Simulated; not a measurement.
# Bi2Zr, r2SCAN: a self-consistent calculation at fixed positions

Program: an electronic-structure code (development build), plane waves with its own PAW datasets. The cell is a crystal's, with a point defect. It was generated, and needn't be a real material.

## Input

Lengths are in Å, energies in eV and positions fractional. Keys for the starting density, mixing and convergence are left out.

```yaml
crystal:
  lattice:
    - [7.910788, 0.100701, 0.144853]
    - [0.050351, 3.827295, 0.02963]
    - [0.072427, 0.02963, 3.770675]
  atoms:
    - { symbol: Bi, position: [0.023695, 0.033253, 0.989155] }
    - { symbol: Bi, position: [0.466872, 0.98245, 0.941479] }
    - { symbol: Zr, position: [0.754833, 0.335829, 0.457028] }
kpoints:
  mp_grid: { grid: [3, 5, 5], shift: [0.0, 0.5, 0.0] }
magnetization:
  spin_polarized: false
scf:
  occupations: { method: fermi_dirac, width: 0.1123 }
  lower_state_search: "off"
hamiltonian:
  pseudopotentials: { kind: paw }
  xc: r2scan
basis:
  ecutwfc: 500
```

## Result

- Free energy: -29016.6199 eV per cell, -9672.2066 eV per atom (its zero depends on the PAW datasets)
- Energy extrapolated to zero smearing: -29016.5727 eV per cell
- Valence electrons: 42
- k-points at the start of the run: 38
- Spin: not polarised

Electrons near each atom are the smooth valence density's integral over a sphere (radii in Å: Bi 1.40, Zr 1.40). The spheres may overlap, only waves up to 11 Å⁻¹ are summed, and the values aren't ionic charges.

| Atom | Electrons |
|---|---|
| Bi 1 | 12.81 |
| Bi 2 | 12.74 |
| Zr 3 | 9.73 |

Long-wave Fourier components of the smooth valence density, as its integral over the cell times exp(-iG·r), in electrons:

| h k l | d, Å | Re | Im |
|---|---|---|---|
| 1 0 0 | 7.905 | 0.47 | 5.78 |
| 2 0 0 | 3.952 | 11.3 | 1.58 |
| 0 1 0 | 3.826 | 15.8 | -7.36 |
| 0 0 1 | 3.768 | 11.8 | 2.21 |
| 1 1 0 | 3.479 | 5.71 | -9.59 |
| 1 0 1 | 3.452 | 3.03 | -12.2 |
| 1 -1 0 | 3.410 | -5.87 | -3.42 |
| 1 0 -1 | 3.353 | -2.02 | -6.66 |
| 2 1 0 | 2.785 | 15.6 | 4.47 |
| 2 0 1 | 2.780 | 17.3 | 4.56 |
| 2 -1 0 | 2.715 | 16.0 | -3.06 |
| 0 1 1 | 2.705 | 14.4 | 7.17 |
| 2 0 -1 | 2.678 | 17.9 | -3.73 |
| 0 1 -1 | 2.665 | 16.8 | -0.13 |

This state isn't known to be the ground state.
